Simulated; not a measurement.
# Si2SmAu2, PBE +U: a self-consistent calculation at fixed positions

Program: an electronic-structure code (development build), plane waves with its own PAW datasets. The cell is a known structure type with other elements put in, at an estimated volume. It was generated, and needn't be a real material.

## Input

Lengths are in Å, energies in eV and positions fractional. Keys for the starting density, mixing and convergence are left out.

```yaml
crystal:
  lattice:
    - [0.0, 4.13406, 0.0]
    - [4.13406, 0.0, 0.0]
    - [2.06703, 2.06703, -5.300204]
  atoms:
    - { symbol: Si, position: [0.378, 0.378, 0.244] }
    - { symbol: Si, position: [0.622, 0.622, 0.756] }
    - { symbol: Sm, position: [0.0, 0.0, 0.0] }
    - { symbol: Au, position: [0.75, 0.25, 0.5] }
    - { symbol: Au, position: [0.25, 0.75, 0.5] }
kpoints:
  mp_grid: { grid: [5, 5, 4], shift: [0.0, 0.0, 0.5] }
magnetization:
  spin_polarized: false
scf:
  occupations: { method: cold, width: 0.0299 }
hamiltonian:
  pseudopotentials: { kind: paw }
  xc: pbe
  hubbard:
    projectors: all-electron-ortho-atomic
    sites: [{ species: Au, l: d, u_eff: 5.37 }]
basis:
  ecutwfc: 420
```

## Result

- Free energy: -35810.3328 eV per cell, -7162.0666 eV per atom (its zero depends on the PAW datasets)
- Energy extrapolated to zero smearing: -35810.3343 eV per cell
- Valence electrons: 62
- k-points at the start of the run: 30
- Spin: not polarised

Electrons near each atom are the smooth valence density's integral over a sphere (radii in Å: Si 1.40, Sm 1.40, Au 1.40). The spheres may overlap, only waves up to 11 Å⁻¹ are summed, and the values aren't ionic charges.

| Atom | Electrons |
|---|---|
| Si 1 | 3.64 |
| Si 2 | 3.64 |
| Sm 3 | 13.68 |
| Au 4 | 18.24 |
| Au 5 | 18.24 |

Eigenvalues of the Hubbard occupation matrices (for one spin):

- Au 4 5d: 0.96 0.96 0.96 0.97 0.98
- Au 5 5d: 0.96 0.96 0.96 0.97 0.98

Long-wave Fourier components of the smooth valence density, as its integral over the cell times exp(-iG·r), in electrons:

| h k l | d, Å | Re | Im |
|---|---|---|---|
| 0 0 1 | 5.300 | -19.2 | 0.00 |
| 0 1 0 | 3.852 | 7.97 | 0.00 |
| 0 1 1 | 3.852 | 7.97 | 0.00 |
| 1 0 0 | 3.852 | 7.97 | 0.00 |
| 1 0 1 | 3.852 | 7.97 | 0.00 |
| 1 1 1 | 2.923 | -12.7 | 0.00 |
| 1 -1 0 | 2.923 | -12.7 | 0.00 |
| 0 1 2 | 2.686 | 8.62 | 0.00 |
| 0 1 -1 | 2.686 | 8.62 | 0.00 |
| 1 0 2 | 2.686 | 8.62 | 0.00 |
| 1 0 -1 | 2.686 | 8.62 | 0.00 |
| 0 0 2 | 2.650 | 26.9 | 0.00 |
| 1 1 0 | 2.560 | 27.3 | 0.00 |
| 1 1 2 | 2.560 | 27.3 | 0.00 |

This state isn't known to be the ground state.
